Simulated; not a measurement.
# Sn2P2Zn2, r2SCAN: a self-consistent calculation at fixed positions

Program: an electronic-structure code (development build), plane waves with its own PAW datasets. The cell is a known structure type with other elements put in, at an estimated volume, with no exact symmetry. It was generated, and needn't be a real material.

## Input

Lengths are in Å, energies in eV and positions fractional. Keys for the starting density, mixing and convergence are left out.

```yaml
crystal:
  lattice:
    - [2.09813157, 3.54426219, -0.04199677]
    - [-2.12487653, 3.55970355, -0.01023731]
    - [-0.06652722, -0.06317139, 8.69619797]
  atoms:
    - { symbol: Sn, position: [0.344379, 0.341324, 0.258729] }
    - { symbol: Sn, position: [0.621771, 0.706486, 0.750948] }
    - { symbol: P, position: [0.018305, 0.98083, 0.999393] }
    - { symbol: P, position: [0.010207, 0.008302, 0.496292] }
    - { symbol: Zn, position: [0.296561, 0.354224, 0.74873] }
    - { symbol: Zn, position: [0.641292, 0.713982, 0.255575] }
kpoints:
  mp_grid: { grid: [5, 5, 2], shift: [0.5, 0.0, 0.5] }
magnetization:
  spin_polarized: false
scf:
  occupations: { method: fermi_dirac, width: 0.0112 }
  lower_state_search: "off"
hamiltonian:
  pseudopotentials: { kind: paw }
  xc: r2scan
basis:
  ecutwfc: 500
```

## Result

- Free energy: -20241.7043 eV per cell, -3373.6174 eV per atom (its zero depends on the PAW datasets)
- Energy extrapolated to zero smearing: -20241.7023 eV per cell
- Valence electrons: 62
- k-points at the start of the run: 25
- Spin: not polarised

Electrons near each atom are the smooth valence density's integral over a sphere (radii in Å: Sn 1.40, P 1.39, Zn 1.40). The spheres may overlap, only waves up to 11 Å⁻¹ are summed, and the values aren't ionic charges.

| Atom | Electrons |
|---|---|
| Sn 1 | 12.39 |
| Sn 2 | 12.39 |
| P 3 | 4.00 |
| P 4 | 4.03 |
| Zn 5 | 11.53 |
| Zn 6 | 11.56 |

Long-wave Fourier components of the smooth valence density, as its integral over the cell times exp(-iG·r), in electrons:

| h k l | d, Å | Re | Im |
|---|---|---|---|
| 0 0 1 | 8.695 | -1.11 | -0.06 |
| 0 0 2 | 4.347 | -34.5 | 1.96 |
| 0 1 0 | 3.642 | -10.5 | 2.99 |
| 1 0 0 | 3.618 | -15.7 | -3.39 |
| 1 1 0 | 3.552 | -14.2 | 0.29 |
| 0 1 1 | 3.366 | 0.10 | -0.49 |
| 1 0 -1 | 3.365 | -1.50 | -1.41 |
| 0 1 -1 | 3.352 | 0.56 | 1.65 |
| 1 0 1 | 3.316 | 2.40 | 1.72 |
| 1 1 -1 | 3.305 | -1.21 | 0.43 |
| 1 1 1 | 3.271 | 1.96 | -0.51 |
| 0 0 3 | 2.898 | 2.24 | -0.25 |
| 1 0 -2 | 2.809 | 20.0 | 3.01 |
| 0 1 2 | 2.800 | 15.7 | -2.77 |

This state isn't known to be the ground state.
